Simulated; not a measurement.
# Be4Te4, PBE: a self-consistent calculation at fixed positions

Program: an electronic-structure code (development build), plane waves with its own PAW datasets. The cell is strained, with displaced atoms. It was generated, and needn't be a real material.

## Input

Lengths are in Å, energies in eV and positions fractional. Keys for the starting density, mixing and convergence are left out.

```yaml
crystal:
  lattice:
    - [-2.694895, -0.087786, 2.725055]
    - [2.637895, -5.384451, 2.843626]
    - [2.755326, 5.326311, 2.609915]
  atoms:
    - { symbol: Be, position: [0.00068, 0.001429, 0.00241] }
    - { symbol: Be, position: [0.995051, 0.496816, 0.498521] }
    - { symbol: Be, position: [0.514262, 0.999892, 0.495424] }
    - { symbol: Be, position: [0.495976, 0.496954, 0.004231] }
    - { symbol: Te, position: [0.003549, 0.133297, 0.379759] }
    - { symbol: Te, position: [0.004743, 0.62325, 0.885423] }
    - { symbol: Te, position: [0.515806, 0.110852, 0.86236] }
    - { symbol: Te, position: [0.505712, 0.630833, 0.384106] }
kpoints:
  mp_grid: { grid: [5, 3, 3], shift: [0.5, 0.5, 0.0] }
magnetization:
  spin_polarized: false
scf:
  occupations: { method: fermi_dirac }
  lower_state_search: "off"
hamiltonian:
  pseudopotentials: { kind: paw }
  xc: pbe
basis:
  ecutwfc: 420
```

## Result

- Free energy: -28292.7883 eV per cell, -3536.5985 eV per atom (its zero depends on the PAW datasets)
- Energy extrapolated to zero smearing: -28292.7883 eV per cell
- Valence electrons: 72
- k-points at the start of the run: 23
- Spin: not polarised

Electrons near each atom are the smooth valence density's integral over a sphere (radii in Å: Be 1.31, Te 1.40). The spheres may overlap, only waves up to 11 Å⁻¹ are summed, and the values aren't ionic charges.

| Atom | Electrons |
|---|---|
| Be 1 | 2.25 |
| Be 2 | 2.29 |
| Be 3 | 2.34 |
| Be 4 | 2.22 |
| Te 5 | 14.42 |
| Te 6 | 14.39 |
| Te 7 | 14.41 |
| Te 8 | 14.41 |

Long-wave Fourier components of the smooth valence density, as its integral over the cell times exp(-iG·r), in electrons:

| h k l | d, Å | Re | Im |
|---|---|---|---|
| 0 1 0 | 6.278 | 0.56 | 0.59 |
| 0 0 1 | 6.190 | -1.00 | 0.85 |
| 0 1 -1 | 5.351 | -0.32 | -0.04 |
| 0 1 1 | 3.834 | -0.15 | 2.36 |
| 1 0 0 | 3.829 | 0.06 | 1.03 |
| 1 1 0 | 3.322 | -0.90 | -0.76 |
| 1 0 -1 | 3.283 | 1.74 | 1.39 |
| 0 2 -1 | 3.253 | 1.99 | -1.89 |
| 1 0 1 | 3.231 | 0.78 | -0.96 |
| 1 -1 0 | 3.219 | -1.72 | 2.01 |
| 0 1 -2 | 3.216 | -2.05 | 1.84 |
| 1 1 -1 | 3.184 | 3.84 | 39.6 |
| 0 2 0 | 3.139 | 2.94 | -38.9 |
| 0 0 2 | 3.095 | 4.05 | 38.4 |

This state isn't known to be the ground state.
